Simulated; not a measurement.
# S4Cl4Nb, PBE: a self-consistent calculation at fixed positions

Program: an electronic-structure code (development build), plane waves with its own PAW datasets. The cell is a crystal's, with a point defect. It was generated, and needn't be a real material.

## Input

Lengths are in Å, energies in eV and positions fractional. Keys for the starting density, mixing and convergence are left out.

```yaml
crystal:
  lattice:
    - [-0.734892, -0.001492, 6.054197]
    - [-0.408474, -5.450352, 3.023459]
    - [5.868797, 0.045783, 3.041453]
  atoms:
    - { symbol: S, position: [0.887639, 0.027673, 0.293808] }
    - { symbol: S, position: [0.125171, 0.013857, 0.652738] }
    - { symbol: Cl, position: [0.420817, 0.58738, 0.252427] }
    - { symbol: Cl, position: [0.959483, 0.618243, 0.770291] }
    - { symbol: Cl, position: [0.536488, 0.417178, 0.766322] }
    - { symbol: Cl, position: [0.046378, 0.417704, 0.200234] }
    - { symbol: Nb, position: [0.185177, 0.690357, 0.984019] }
    - { symbol: S, position: [0.648296, 0.979723, 0.197395] }
    - { symbol: S, position: [0.327086, 0.99261, 0.844595] }
kpoints:
  mp_grid: { grid: [4, 4, 3], shift: [0.0, 0.0, 0.5] }
magnetization:
  spin_polarized: false
scf:
  occupations: { method: fermi_dirac }
  lower_state_search: "off"
hamiltonian:
  pseudopotentials: { kind: paw }
  xc: pbe
basis:
  ecutwfc: 420
```

## Result

- Free energy: -12482.0572 eV per cell, -1386.8952 eV per atom (its zero depends on the PAW datasets)
- Energy extrapolated to zero smearing: -12481.9595 eV per cell
- Valence electrons: 65
- k-points at the start of the run: 26
- Spin: not polarised

Electrons near each atom are the smooth valence density's integral over a sphere (radii in Å: S 1.32, Cl 1.28, Nb 1.40). The spheres may overlap, only waves up to 11 Å⁻¹ are summed, and the values aren't ionic charges.

| Atom | Electrons |
|---|---|
| S 1 | 5.39 |
| S 2 | 5.28 |
| Cl 3 | 6.18 |
| Cl 4 | 6.20 |
| Cl 5 | 6.34 |
| Cl 6 | 6.25 |
| Nb 7 | 11.58 |
| S 8 | 5.34 |
| S 9 | 5.41 |

Long-wave Fourier components of the smooth valence density, as its integral over the cell times exp(-iG·r), in electrons:

| h k l | d, Å | Re | Im |
|---|---|---|---|
| 0 0 1 | 6.192 | 14.0 | 0.08 |
| 0 1 0 | 5.449 | -4.68 | 10.4 |
| 1 1 0 | 5.072 | 9.16 | 7.69 |
| 1 0 0 | 5.048 | 6.16 | -11.3 |
| 1 0 1 | 4.709 | 6.76 | -8.39 |
| 1 1 1 | 4.682 | 5.20 | 7.44 |
| 0 1 -1 | 4.122 | -3.61 | 8.89 |
| 0 1 1 | 4.061 | -6.59 | 7.29 |
| 1 1 -1 | 3.445 | -2.31 | 4.89 |
| 1 0 -1 | 3.419 | -2.84 | -7.25 |
| 1 0 2 | 3.114 | 3.60 | -9.36 |
| 0 0 2 | 3.096 | -13.2 | 0.82 |
| 1 1 2 | 3.093 | 1.78 | 4.47 |
| 1 2 0 | 3.074 | -6.81 | -0.61 |

This state isn't known to be the ground state.
